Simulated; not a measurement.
# CuO6TeBa2, BLYP: a self-consistent calculation at fixed positions

Program: an electronic-structure code (development build), plane waves with its own PAW datasets. The cell is strained, with displaced atoms. It was generated, and needn't be a real material.

## Input

Lengths are in Å, energies in eV and positions fractional. Keys for the starting density, mixing and convergence are left out.

```yaml
crystal:
  lattice:
    - [0.008813, 5.486995, 0.012218]
    - [5.578049, 0.008813, -0.009964]
    - [2.801133, 2.738459, -4.320264]
  atoms:
    - { symbol: Cu, position: [0.982825, 0.968377, 0.013071] }
    - { symbol: O, position: [0.267145, 0.257332, 0.993377] }
    - { symbol: O, position: [0.269452, 0.742244, 0.998167] }
    - { symbol: O, position: [0.718106, 0.707719, 0.042034] }
    - { symbol: O, position: [0.744319, 0.241945, 0.994966] }
    - { symbol: Te, position: [0.500785, 0.520969, 0.000401] }
    - { symbol: O, position: [0.260635, 0.294894, 0.436467] }
    - { symbol: O, position: [0.721928, 0.77249, 0.543768] }
    - { symbol: Ba, position: [0.705235, 0.245225, 0.527714] }
    - { symbol: Ba, position: [0.243381, 0.728084, 0.539729] }
kpoints:
  mp_grid: { grid: [4, 4, 4], shift: [0.5, 0.0, 0.0] }
magnetization:
  spin_polarized: false
scf:
  occupations: { method: gaussian, width: 0.0795 }
  lower_state_search: "off"
hamiltonian:
  pseudopotentials: { kind: paw }
  xc: blyp
basis:
  ecutwfc: 420
```

## Result

- Free energy: -28984.3810 eV per cell, -2898.4381 eV per atom (its zero depends on the PAW datasets)
- Energy extrapolated to zero smearing: -28984.3742 eV per cell
- Valence electrons: 91
- k-points at the start of the run: 32
- Spin: not polarised

Electrons near each atom are the smooth valence density's integral over a sphere (radii in Å: Cu 1.40, O 0.95, Te 1.40, Ba 1.40). The spheres may overlap, only waves up to 11 Å⁻¹ are summed, and the values aren't ionic charges.

| Atom | Electrons |
|---|---|
| Cu 1 | 18.65 |
| O 2 | 5.71 |
| O 3 | 5.91 |
| O 4 | 5.92 |
| O 5 | 5.69 |
| Te 6 | 15.88 |
| O 7 | 5.78 |
| O 8 | 5.73 |
| Ba 9 | 7.45 |
| Ba 10 | 7.44 |

Long-wave Fourier components of the smooth valence density, as its integral over the cell times exp(-iG·r), in electrons:

| h k l | d, Å | Re | Im |
|---|---|---|---|
| 0 1 1 | 4.694 | 1.98 | 3.93 |
| 0 1 0 | 4.679 | 1.26 | 4.70 |
| 1 0 0 | 4.642 | -0.81 | 1.47 |
| 1 0 1 | 4.623 | 3.17 | 0.15 |
| 0 0 1 | 4.321 | 27.8 | -0.53 |
| 1 1 1 | 3.918 | 26.5 | 0.54 |
| 1 -1 0 | 3.905 | 26.7 | 2.19 |
| 1 -1 -1 | 2.906 | 21.1 | 2.63 |
| 1 1 0 | 2.904 | 20.5 | 4.75 |
| 1 1 2 | 2.902 | 21.2 | 0.93 |
| 1 -1 1 | 2.889 | 20.7 | -5.83 |
| 0 2 1 | 2.789 | 18.4 | -3.16 |
| 2 0 1 | 2.744 | 19.3 | 4.54 |
| 0 1 2 | 2.563 | 11.5 | 1.05 |

This state isn't known to be the ground state.
